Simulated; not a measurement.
# YRh3B, r2SCAN0: a self-consistent calculation at fixed positions

Program: an electronic-structure code (development build), plane waves with its own PAW datasets. The cell matches entry 1511319 of the Crystallography Open Database, at 1.019 times its volume per atom.

## Input

Lengths are in Å, energies in eV and positions fractional. Keys for the starting density, mixing and convergence are left out.

```yaml
crystal:
  lattice:
    - [4.190518, 0.0, 0.0]
    - [0.0, 4.190518, 0.0]
    - [0.0, 0.0, 4.190518]
  atoms:
    - { symbol: "Y", position: [0.0, 0.0, 0.0] }
    - { symbol: Rh, position: [0.0, 0.5, 0.5] }
    - { symbol: Rh, position: [0.5, 0.0, 0.5] }
    - { symbol: Rh, position: [0.5, 0.5, 0.0] }
    - { symbol: B, position: [0.5, 0.5, 0.5] }
kpoints:
  mp_grid: { grid: [3, 3, 3], shift: [0, 0, 0] }
magnetization:
  spin_polarized: false
scf:
  occupations: { method: fermi_dirac }
hamiltonian:
  pseudopotentials: { kind: paw }
  xc: r2scan0
basis:
  ecutwfc: 500
```

## Result

The hybrid ran on the mesh above. Its free energy and density were then corrected to a 4×4×4 mesh, by adding the change that an r2SCAN run showed between the two meshes.

- Free energy: -23261.7809 eV per cell, -4652.3562 eV per atom (its zero depends on the PAW datasets)
- Valence electrons: 65
- k-points at the start of the run: 4
- Spin: not polarised

Electrons near each atom are the smooth valence density's integral over a sphere (radii in Å: Y 1.40, Rh 1.40, B 1.15). The spheres may overlap, only waves up to 11 Å⁻¹ are summed, and the values aren't ionic charges.

| Atom | Electrons |
|---|---|
| Y 1 | 8.88 |
| Rh 2 | 16.53 |
| Rh 3 | 16.53 |
| Rh 4 | 16.53 |
| B 5 | 3.36 |

Long-wave Fourier components of the smooth valence density, as its integral over the cell times exp(-iG·r), in electrons:

| h k l | d, Å | Re | Im |
|---|---|---|---|
| 0 0 1 | 4.191 | -8.12 | 0.00 |
| 0 1 0 | 4.191 | -8.12 | 0.00 |
| 1 0 0 | 4.191 | -8.12 | 0.00 |
| 0 1 1 | 2.963 | -4.25 | 0.00 |
| 0 1 -1 | 2.963 | -4.25 | 0.00 |
| 1 0 1 | 2.963 | -4.25 | 0.00 |
| 1 0 -1 | 2.963 | -4.25 | 0.00 |
| 1 1 0 | 2.963 | -4.25 | 0.00 |
| 1 -1 0 | 2.963 | -4.25 | 0.00 |
| 1 1 1 | 2.419 | 28.9 | 0.00 |
| 1 1 -1 | 2.419 | 28.9 | 0.00 |
| 1 -1 1 | 2.419 | 28.9 | 0.00 |
| 1 -1 -1 | 2.419 | 28.9 | 0.00 |
| 0 0 2 | 2.095 | 25.0 | 0.00 |

This state isn't known to be the ground state.
